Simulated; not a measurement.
# RbBH4, Hartree-Fock: a self-consistent calculation at fixed positions

Program: an electronic-structure code (development build), plane waves with its own PAW datasets. The cell is strained, with displaced atoms. It was generated, and needn't be a real material.

## Input

Lengths are in Å, energies in eV and positions fractional. Keys for the starting density, mixing and convergence are left out.

```yaml
crystal:
  lattice:
    - [2.664609, 2.541901, 0.021452]
    - [2.646138, -2.522589, 0.039953]
    - [-0.044725, 0.014089, -3.846896]
  atoms:
    - { symbol: Rb, position: [0.014557, 0.050632, 0.987955] }
    - { symbol: B, position: [0.48668, 0.503643, 0.527418] }
    - { symbol: H, position: [0.495459, 0.24017, 0.690483] }
    - { symbol: H, position: [0.492248, 0.751819, 0.644201] }
    - { symbol: H, position: [0.244657, 0.516849, 0.317905] }
    - { symbol: H, position: [0.728143, 0.477145, 0.333459] }
kpoints:
  mp_grid: { grid: [3, 3, 3], shift: [0, 0, 0] }
magnetization:
  spin_polarized: false
scf:
  occupations: { method: fermi_dirac }
hamiltonian:
  pseudopotentials: { kind: paw }
  xc: hf
basis:
  ecutwfc: 420
```

## Result

The hybrid ran on the mesh above. Its free energy and density were then corrected to a 5×5×5 mesh, by adding the change that a PBE run showed between the two meshes.

- Free energy: -3440.7674 eV per cell, -573.4612 eV per atom (its zero depends on the PAW datasets)
- Valence electrons: 16
- k-points at the start of the run: 14
- Spin: not polarised

Electrons near each atom are the smooth valence density's integral over a sphere (radii in Å: Rb 1.40, B 1.15, H 0.66). The spheres may overlap, only waves up to 11 Å⁻¹ are summed, and the values aren't ionic charges.

| Atom | Electrons |
|---|---|
| Rb 1 | 7.57 |
| B 2 | 4.09 |
| H 3 | 0.89 |
| H 4 | 1.01 |
| H 5 | 0.86 |
| H 6 | 0.88 |

Long-wave Fourier components of the smooth valence density, as its integral over the cell times exp(-iG·r), in electrons:

| h k l | d, Å | Re | Im |
|---|---|---|---|
| 0 0 1 | 3.846 | 1.80 | 0.68 |
| 1 0 0 | 3.678 | 1.52 | -0.71 |
| 0 1 0 | 3.651 | 1.39 | -1.60 |
| 0 1 -1 | 2.677 | 5.06 | -2.63 |
| 1 0 -1 | 2.673 | 5.34 | 0.84 |
| 1 1 0 | 2.655 | 4.69 | -1.31 |
| 1 0 1 | 2.644 | 5.37 | -1.34 |
| 0 1 1 | 2.620 | 5.16 | 0.06 |
| 1 -1 0 | 2.532 | 4.15 | 0.84 |
| 1 1 -1 | 2.209 | 1.36 | -0.91 |
| 1 1 1 | 2.162 | 1.40 | -0.67 |
| 1 -1 1 | 2.122 | 1.60 | 0.65 |
| 1 -1 -1 | 2.108 | 1.53 | 0.00 |
| 0 0 2 | 1.923 | 1.05 | 0.07 |

This state isn't known to be the ground state.
